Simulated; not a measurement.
# Sb2Rb2Mn2, PBE: a self-consistent calculation at fixed positions

Program: an electronic-structure code (development build), plane waves with its own PAW datasets. The cell is strained, with displaced atoms. It was generated, and needn't be a real material.

## Input

Lengths are in Å, energies in eV and positions fractional. Keys for the starting density, mixing and convergence are left out.

```yaml
crystal:
  lattice:
    - [4.82278, 0.018198, -0.037531]
    - [0.018198, 4.796243, -0.01222]
    - [-0.067122, -0.021855, 8.545849]
  atoms:
    - { symbol: Sb, position: [0.991416, 0.488498, 0.187544] }
    - { symbol: Sb, position: [0.469596, 0.031127, 0.820286] }
    - { symbol: Rb, position: [0.004339, 0.481659, 0.638808] }
    - { symbol: Rb, position: [0.495415, 0.993763, 0.363938] }
    - { symbol: Mn, position: [0.968743, 0.976135, 0.988888] }
    - { symbol: Mn, position: [0.495337, 0.487599, 0.99508] }
kpoints:
  mp_grid: { grid: [4, 4, 2], shift: [0.5, 0.0, 0.5] }
magnetization:
  spin_polarized: false
scf:
  occupations: { method: fermi_dirac }
  lower_state_search: "off"
hamiltonian:
  pseudopotentials: { kind: paw }
  xc: pbe
basis:
  ecutwfc: 420
```

## Result

- Free energy: -27298.5489 eV per cell, -4549.7581 eV per atom (its zero depends on the PAW datasets)
- Energy extrapolated to zero smearing: -27298.3349 eV per cell
- Valence electrons: 78
- k-points at the start of the run: 16
- Spin: not polarised

Electrons near each atom are the smooth valence density's integral over a sphere (radii in Å: Sb 1.40, Rb 1.40, Mn 1.40). The spheres may overlap, only waves up to 11 Å⁻¹ are summed, and the values aren't ionic charges.

| Atom | Electrons |
|---|---|
| Sb 1 | 13.06 |
| Sb 2 | 13.13 |
| Rb 3 | 7.47 |
| Rb 4 | 7.46 |
| Mn 5 | 13.99 |
| Mn 6 | 14.02 |

Long-wave Fourier components of the smooth valence density, as the integral over the cell of the density times exp(-iG·r), in electrons:

| h k l | d, Å | Re | Im |
|---|---|---|---|
| 0 0 1 | 8.545 | 29.6 | 1.24 |
| 1 0 0 | 4.822 | -0.04 | 0.15 |
| 0 1 0 | 4.796 | -0.27 | -2.76 |
| 0 0 2 | 4.272 | 7.20 | 3.25 |
| 1 0 -1 | 4.228 | -2.95 | 12.7 |
| 0 1 -1 | 4.191 | -1.59 | -12.1 |
| 0 1 1 | 4.173 | 2.00 | 11.9 |
| 1 0 1 | 4.172 | 1.71 | -9.45 |
| 1 1 0 | 3.413 | -7.71 | 3.05 |
| 1 -1 0 | 3.388 | -6.23 | -2.84 |
| 1 0 -2 | 3.223 | -2.67 | 24.4 |
| 0 1 -2 | 3.198 | 0.66 | -20.8 |
| 1 1 -1 | 3.186 | 20.5 | 3.74 |
| 0 1 2 | 3.182 | 0.82 | 25.5 |

This state isn't known to be the ground state. Spin polarisation was switched off, and a magnetic state may lie much lower.
